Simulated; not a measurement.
# Sr4Au4Bi4, a composed functional: a self-consistent calculation at fixed positions

Program: an electronic-structure code (development build), plane waves with its own PAW datasets. The cell is a known structure type with other elements put in, at an estimated volume, with no exact symmetry. It was generated, and needn't be a real material.

## Input

Lengths are in Å, energies in eV and positions fractional. Keys for the starting density, mixing and convergence are left out.

```yaml
crystal:
  lattice:
    - [7.28293703, 4.17868009, 0.03461528]
    - [-2.49305266, 4.2919692, 0.07748354]
    - [-0.03878628, 0.13951039, 9.14057762]
  atoms:
    - { symbol: Sr, position: [0.163558, 0.507239, 0.245875] }
    - { symbol: Sr, position: [0.673299, 0.998781, 0.249373] }
    - { symbol: Sr, position: [0.331762, 0.005091, 0.75096] }
    - { symbol: Sr, position: [0.828414, 0.501374, 0.750599] }
    - { symbol: Au, position: [0.998458, 0.00179, 0.000255] }
    - { symbol: Au, position: [0.503204, 0.491646, 0.002393] }
    - { symbol: Au, position: [0.999364, 0.997717, 0.497215] }
    - { symbol: Au, position: [0.499643, 0.491721, 0.499881] }
    - { symbol: Bi, position: [0.16624, 0.502012, 0.753105] }
    - { symbol: Bi, position: [0.662852, 0.98609, 0.753559] }
    - { symbol: Bi, position: [0.334956, 0.000673, 0.250766] }
    - { symbol: Bi, position: [0.833543, 0.500462, 0.249963] }
kpoints:
  mp_grid: { grid: [2, 4, 2], shift: [0.5, 0.0, 0.0] }
magnetization:
  spin_polarized: false
scf:
  occupations: { method: gaussian, width: 0.1795 }
  lower_state_search: "off"
hamiltonian:
  pseudopotentials: { kind: paw }
  xc: { exchange: { rpw86: 0.7, pbe: 0.3 }, correlation: lda }
basis:
  ecutwfc: 420
```

## Result

- Free energy: -117864.9530 eV per cell, -9822.0794 eV per atom (its zero depends on the PAW datasets)
- Energy extrapolated to zero smearing: -117864.9183 eV per cell
- Valence electrons: 176
- k-points at the start of the run: 8
- Spin: not polarised

Electrons near each atom are the smooth valence density's integral over a sphere (radii in Å: Sr 1.40, Au 1.40, Bi 1.40). The spheres may overlap, only waves up to 11 Å⁻¹ are summed, and the values aren't ionic charges.

| Atom | Electrons |
|---|---|
| Sr 1 | 8.24 |
| Sr 2 | 8.24 |
| Sr 3 | 8.25 |
| Sr 4 | 8.23 |
| Au 5 | 17.69 |
| Au 6 | 17.69 |
| Au 7 | 17.69 |
| Au 8 | 17.69 |
| Bi 9 | 13.06 |
| Bi 10 | 13.07 |
| Bi 11 | 13.04 |
| Bi 12 | 13.08 |

Long-wave Fourier components of the smooth valence density, as the integral over the cell of the density times exp(-iG·r), in electrons:

| h k l | d, Å | Re | Im |
|---|---|---|---|
| 0 0 1 | 9.137 | 0.87 | -0.63 |
| 1 0 0 | 8.396 | -0.05 | 0.83 |
| 1 0 1 | 6.208 | 0.47 | -0.37 |
| 1 0 -1 | 6.157 | -0.27 | 1.15 |
| 0 1 0 | 4.962 | 0.01 | -0.25 |
| 0 0 2 | 4.569 | -10.6 | 0.81 |
| 0 1 1 | 4.418 | -0.76 | -0.47 |
| 0 1 -1 | 4.305 | 0.46 | -0.26 |
| 1 -1 0 | 4.282 | 26.2 | -1.73 |
| 1 1 0 | 4.261 | 24.6 | 1.24 |
| 2 0 0 | 4.198 | 25.3 | -0.39 |
| 1 0 2 | 4.027 | -0.10 | 0.89 |
| 1 0 -2 | 3.999 | 0.21 | -0.35 |
| 1 -1 -1 | 3.911 | 13.9 | 0.15 |

This state isn't known to be the ground state.
